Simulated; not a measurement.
# F11SrZr2Ag, PBE: a self-consistent calculation at fixed positions

Program: an electronic-structure code (development build), plane waves with its own PAW datasets. The cell is a known structure type with other elements put in, at an estimated volume. It was generated, and needn't be a real material.

## Input

Lengths are in Å, energies in eV and positions fractional. Keys for the starting density, mixing and convergence are left out.

```yaml
crystal:
  lattice:
    - [7.897353, 0.0, 0.0]
    - [-0.664555, 5.726061, 0.0]
    - [-2.169279, -1.905306, 5.142978]
  atoms:
    - { symbol: F, position: [0.3462, 0.7313, 0.6012] }
    - { symbol: F, position: [0.6538, 0.2687, 0.3988] }
    - { symbol: F, position: [0.0108, 0.3366, 0.3448] }
    - { symbol: F, position: [0.9892, 0.6634, 0.6552] }
    - { symbol: Sr, position: [0.0, 0.0, 0.0] }
    - { symbol: F, position: [0.5, 0.5, 0.0] }
    - { symbol: F, position: [0.3136, 0.222, 0.519] }
    - { symbol: F, position: [0.6864, 0.778, 0.481] }
    - { symbol: Zr, position: [0.2311, 0.5042, 0.7359] }
    - { symbol: Zr, position: [0.7689, 0.4958, 0.2641] }
    - { symbol: F, position: [0.1106, 0.2627, 0.8416] }
    - { symbol: F, position: [0.8894, 0.7373, 0.1584] }
    - { symbol: F, position: [0.7144, 0.204, 0.9431] }
    - { symbol: F, position: [0.2856, 0.796, 0.0569] }
    - { symbol: Ag, position: [0.5, 0.0, 0.5] }
kpoints:
  mp_grid: { grid: [3, 4, 4], shift: [0.0, 0.0, 0.5] }
magnetization:
  spin_polarized: false
scf:
  occupations: { method: fermi_dirac }
  lower_state_search: "off"
hamiltonian:
  pseudopotentials: { kind: paw }
  xc: pbe
basis:
  ecutwfc: 420
```

## Result

- Free energy: -28413.5321 eV per cell, -1894.2355 eV per atom (its zero depends on the PAW datasets)
- Energy extrapolated to zero smearing: -28413.5318 eV per cell
- Valence electrons: 130
- k-points at the start of the run: 24
- Spin: not polarised

Electrons near each atom are the smooth valence density's integral over a sphere (radii in Å: F 0.96, Sr 1.40, Zr 1.40, Ag 1.40). The spheres may overlap, only waves up to 11 Å⁻¹ are summed, and the values aren't ionic charges.

| Atom | Electrons |
|---|---|
| F 1 | 6.73 |
| F 2 | 6.73 |
| F 3 | 6.79 |
| F 4 | 6.79 |
| Sr 5 | 8.14 |
| F 6 | 6.75 |
| F 7 | 6.75 |
| F 8 | 6.75 |
| Zr 9 | 10.39 |
| Zr 10 | 10.39 |
| F 11 | 6.78 |
| F 12 | 6.78 |
| F 13 | 6.74 |
| F 14 | 6.74 |
| Ag 15 | 18.21 |

Long-wave Fourier components of the smooth valence density, as its integral over the cell times exp(-iG·r), in electrons:

| h k l | d, Å | Re | Im |
|---|---|---|---|
| 1 0 0 | 7.122 | -5.86 | 0.00 |
| 1 0 -1 | 5.373 | -3.76 | 0.00 |
| 0 1 0 | 5.369 | -3.89 | 0.00 |
| 0 0 1 | 5.143 | -15.7 | 0.00 |
| 1 -1 0 | 4.900 | -15.3 | 0.00 |
| 0 1 -1 | 4.596 | -7.81 | 0.00 |
| 1 1 -1 | 4.192 | 55.9 | 0.00 |
| 1 1 0 | 3.859 | -9.89 | 0.00 |
| 2 0 -1 | 3.756 | -11.3 | 0.00 |
| 1 -1 1 | 3.599 | 1.64 | 0.00 |
| 2 0 0 | 3.561 | 2.96 | 0.00 |
| 1 0 1 | 3.527 | 41.5 | 0.00 |
| 1 -1 -1 | 3.498 | 35.2 | 0.00 |
| 2 -1 0 | 3.370 | 35.9 | 0.00 |

This state isn't known to be the ground state.
